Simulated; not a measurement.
# Ag2Yb2S4Ge2Tl2, PBE: a self-consistent calculation at fixed positions

Program: an electronic-structure code (development build), plane waves with its own PAW datasets. The cell is a stack of two films. It was generated, and needn't be a real material.

## Input

Lengths are in Å, energies in eV and positions fractional. Keys for the starting density, mixing and convergence are left out.

```yaml
crystal:
  lattice:
    - [5.099042, 0.023925, -0.027522]
    - [0.023657, 5.047003, -0.011471]
    - [-0.062927, -0.026524, 11.767032]
  atoms:
    - { symbol: Ag, position: [0.224281, 0.379587, 0.416404] }
    - { symbol: Ag, position: [0.719726, 0.370539, 0.160733] }
    - { symbol: Yb, position: [0.724672, 0.889056, 0.458968] }
    - { symbol: Yb, position: [0.241106, 0.919316, 0.161714] }
    - { symbol: S, position: [0.690511, 0.894867, 0.091784] }
    - { symbol: S, position: [0.700884, 0.403742, 0.393925] }
    - { symbol: S, position: [0.215776, 0.926516, 0.510539] }
    - { symbol: S, position: [0.200118, 0.356467, 0.202364] }
    - { symbol: Ge, position: [0.21713, 0.826383, 0.729269] }
    - { symbol: Ge, position: [0.699394, 0.83145, 0.906501] }
    - { symbol: Tl, position: [0.745024, 0.324967, 0.741164] }
    - { symbol: Tl, position: [0.209086, 0.459935, 0.884844] }
kpoints:
  mp_grid: { grid: [4, 4, 2], shift: [0.0, 0.0, 0.5] }
magnetization:
  spin_polarized: false
scf:
  occupations: { method: fermi_dirac }
  lower_state_search: "off"
hamiltonian:
  pseudopotentials: { kind: paw }
  xc: pbe
basis:
  ecutwfc: 420
```

## Result

- Free energy: -77861.5852 eV per cell, -6488.4654 eV per atom (its zero depends on the PAW datasets)
- Energy extrapolated to zero smearing: -77861.4179 eV per cell
- Valence electrons: 164
- k-points at the start of the run: 16
- Spin: not polarised

Electrons near each atom are the smooth valence density's integral over a sphere (radii in Å: Ag 1.40, Yb 1.40, S 1.32, Ge 1.40, Tl 1.40). The spheres may overlap, only waves up to 11 Å⁻¹ are summed, and the values aren't ionic charges.

| Atom | Electrons |
|---|---|
| Ag 1 | 18.08 |
| Ag 2 | 18.03 |
| Yb 3 | 22.10 |
| Yb 4 | 22.31 |
| S 5 | 5.55 |
| S 6 | 5.43 |
| S 7 | 5.38 |
| S 8 | 5.59 |
| Ge 9 | 12.58 |
| Ge 10 | 12.79 |
| Tl 11 | 11.22 |
| Tl 12 | 11.32 |

Long-wave Fourier components of the smooth valence density, as its integral over the cell times exp(-iG·r), in electrons:

| h k l | d, Å | Re | Im |
|---|---|---|---|
| 0 0 1 | 11.766 | -1.97 | -20.7 |
| 0 0 2 | 5.883 | -2.56 | 5.58 |
| 1 0 0 | 5.099 | -2.26 | -0.61 |
| 0 1 0 | 5.047 | 8.45 | 8.01 |
| 1 0 -1 | 4.697 | 1.35 | -4.78 |
| 1 0 1 | 4.660 | -6.27 | 1.76 |
| 0 1 -1 | 4.646 | 9.79 | 5.61 |
| 0 1 1 | 4.631 | -16.0 | 0.45 |
| 0 0 3 | 3.922 | -54.1 | -36.2 |
| 1 0 -2 | 3.874 | 1.54 | 17.0 |
| 0 1 -2 | 3.839 | 11.0 | 28.9 |
| 1 0 2 | 3.833 | -10.7 | 17.1 |
| 0 1 2 | 3.822 | 8.82 | -4.51 |
| 1 1 0 | 3.604 | -1.44 | -1.55 |

This state isn't known to be the ground state.
